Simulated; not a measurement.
# ErB2Ru2, a composed functional +U: a self-consistent calculation at fixed positions

Program: an electronic-structure code (development build), plane waves with its own PAW datasets. The cell is a known structure type with other elements put in, at an estimated volume. It was generated, and needn't be a real material.

## Input

Lengths are in Å, energies in eV and positions fractional. Keys for the starting density, mixing and convergence are left out.

```yaml
crystal:
  lattice:
    - [0.0, 3.747016, 0.0]
    - [3.747016, 0.0, 0.0]
    - [1.873508, 1.873508, -4.381987]
  atoms:
    - { symbol: Er, position: [0.0, 0.0, 0.0] }
    - { symbol: B, position: [0.3726, 0.3726, 0.2548] }
    - { symbol: B, position: [0.6274, 0.6274, 0.7452] }
    - { symbol: Ru, position: [0.75, 0.25, 0.5] }
    - { symbol: Ru, position: [0.25, 0.75, 0.5] }
kpoints:
  mp_grid: { grid: [5, 5, 4], shift: [0.0, 0.0, 0.5] }
magnetization:
  spin_polarized: false
scf:
  occupations: { method: fermi_dirac }
hamiltonian:
  pseudopotentials: { kind: paw }
  xc: { exchange: { b88: 0.64, pbe: 0.36 }, correlation: pbe }
  hubbard:
    projectors: all-electron-ortho-atomic
    sites: [{ species: Ru, l: d, u_eff: 1.23 }]
basis:
  ecutwfc: 420
```

## Result

- Free energy: -24196.8956 eV per cell, -4839.3791 eV per atom (its zero depends on the PAW datasets)
- Energy extrapolated to zero smearing: -24196.6117 eV per cell
- Valence electrons: 60
- k-points at the start of the run: 30
- Spin: not polarised

Electrons near each atom are the smooth valence density's integral over a sphere (radii in Å: Er 1.40, B 1.15, Ru 1.40). The spheres may overlap, only waves up to 11 Å⁻¹ are summed, and the values aren't ionic charges.

| Atom | Electrons |
|---|---|
| Er 1 | 20.24 |
| B 2 | 3.04 |
| B 3 | 3.04 |
| Ru 4 | 15.81 |
| Ru 5 | 15.81 |

Eigenvalues of the Hubbard occupation matrices (for one spin):

- Ru 4 4d: 0.68 0.71 0.73 0.73 0.78
- Ru 5 4d: 0.68 0.71 0.73 0.73 0.78

Long-wave Fourier components of the smooth valence density, as the integral over the cell of the density times exp(-iG·r), in electrons:

| h k l | d, Å | Re | Im |
|---|---|---|---|
| 0 0 1 | 4.382 | -7.48 | 0.00 |
| 0 1 0 | 3.445 | 13.5 | 0.00 |
| 0 1 1 | 3.445 | 13.5 | 0.00 |
| 1 0 0 | 3.445 | 13.5 | 0.00 |
| 1 0 1 | 3.445 | 13.5 | 0.00 |
| 1 1 1 | 2.650 | -1.58 | 0.00 |
| 1 -1 0 | 2.650 | -1.58 | 0.00 |
| 0 1 2 | 2.304 | 13.0 | 0.00 |
| 0 1 -1 | 2.304 | 13.0 | 0.00 |
| 1 0 2 | 2.304 | 13.0 | 0.00 |
| 1 0 -1 | 2.304 | 13.0 | 0.00 |
| 1 1 0 | 2.267 | 25.6 | 0.00 |
| 1 1 2 | 2.267 | 25.6 | 0.00 |
| 1 -1 1 | 2.267 | 25.6 | 0.00 |

This state isn't known to be the ground state. Spin polarisation was switched off, and a magnetic state may lie much lower.
